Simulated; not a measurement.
# Sn2Co3S2, r2SCAN: a self-consistent calculation at fixed positions

Program: an electronic-structure code (development build), plane waves with its own PAW datasets. The cell is a slab in vacuum. It was generated, and needn't be a real material.

## Input

Lengths are in Å, energies in eV and positions fractional. Keys for the starting density, mixing and convergence are left out.

```yaml
crystal:
  lattice:
    - [5.635624, 0.0, 0.0]
    - [-2.678686, -4.835939, 0.0]
    - [0.0, 0.0, 15.984378]
  atoms:
    - { symbol: Sn, position: [0.265784, 0.716152, 0.237325] }
    - { symbol: Co, position: [0.78414, 0.236818, 0.239182] }
    - { symbol: Co, position: [0.611801, 0.89067, 0.095794] }
    - { symbol: Co, position: [0.81627, 0.749851, 0.227677] }
    - { symbol: S, position: [0.034549, 0.110443, 0.157363] }
    - { symbol: S, position: [0.233579, 0.680612, 0.03585] }
    - { symbol: Sn, position: [0.634483, 0.390118, 0.090743] }
kpoints:
  mp_grid: { grid: [4, 4, 1], shift: [0.5, 0.5, 0.0] }
magnetization:
  spin_polarized: false
scf:
  occupations: { method: gaussian, width: 0.2294 }
  lower_state_search: "off"
hamiltonian:
  pseudopotentials: { kind: paw }
  xc: r2scan
basis:
  ecutwfc: 500
```

## Result

- Free energy: -29278.8508 eV per cell, -4182.6930 eV per atom (its zero depends on the PAW datasets)
- Energy extrapolated to zero smearing: -29278.7037 eV per cell
- Valence electrons: 91
- k-points at the start of the run: 8
- Spin: not polarised

Electrons near each atom are the smooth valence density's integral over a sphere (radii in Å: Sn 1.40, Co 1.39, S 1.32). The spheres may overlap, only waves up to 11 Å⁻¹ are summed, and the values aren't ionic charges.

| Atom | Electrons |
|---|---|
| Sn 1 | 12.09 |
| Co 2 | 16.37 |
| Co 3 | 16.75 |
| Co 4 | 16.63 |
| S 5 | 5.46 |
| S 6 | 5.23 |
| Sn 7 | 12.02 |

Long-wave Fourier components of the smooth valence density, as its integral over the cell times exp(-iG·r), in electrons:

| h k l | d, Å | Re | Im |
|---|---|---|---|
| 0 0 1 | 15.984 | 38.8 | -70.0 |
| 0 0 2 | 7.992 | -30.3 | -42.6 |
| 0 0 3 | 5.328 | -18.2 | 10.2 |
| 1 0 0 | 4.930 | -5.80 | 29.9 |
| 0 1 0 | 4.836 | 3.53 | 14.5 |
| 1 -1 0 | 4.808 | -13.6 | 8.88 |
| 1 0 1 | 4.711 | 13.6 | 10.7 |
| 1 0 -1 | 4.711 | -37.0 | 13.4 |
| 0 1 1 | 4.629 | 13.1 | 2.95 |
| 0 1 -1 | 4.629 | -8.26 | 9.46 |
| 1 -1 1 | 4.604 | 2.34 | 15.1 |
| 1 -1 -1 | 4.604 | -9.69 | -4.83 |
| 1 0 2 | 4.196 | 1.61 | -2.43 |
| 1 0 -2 | 4.196 | -32.8 | -24.2 |

This state isn't known to be the ground state.
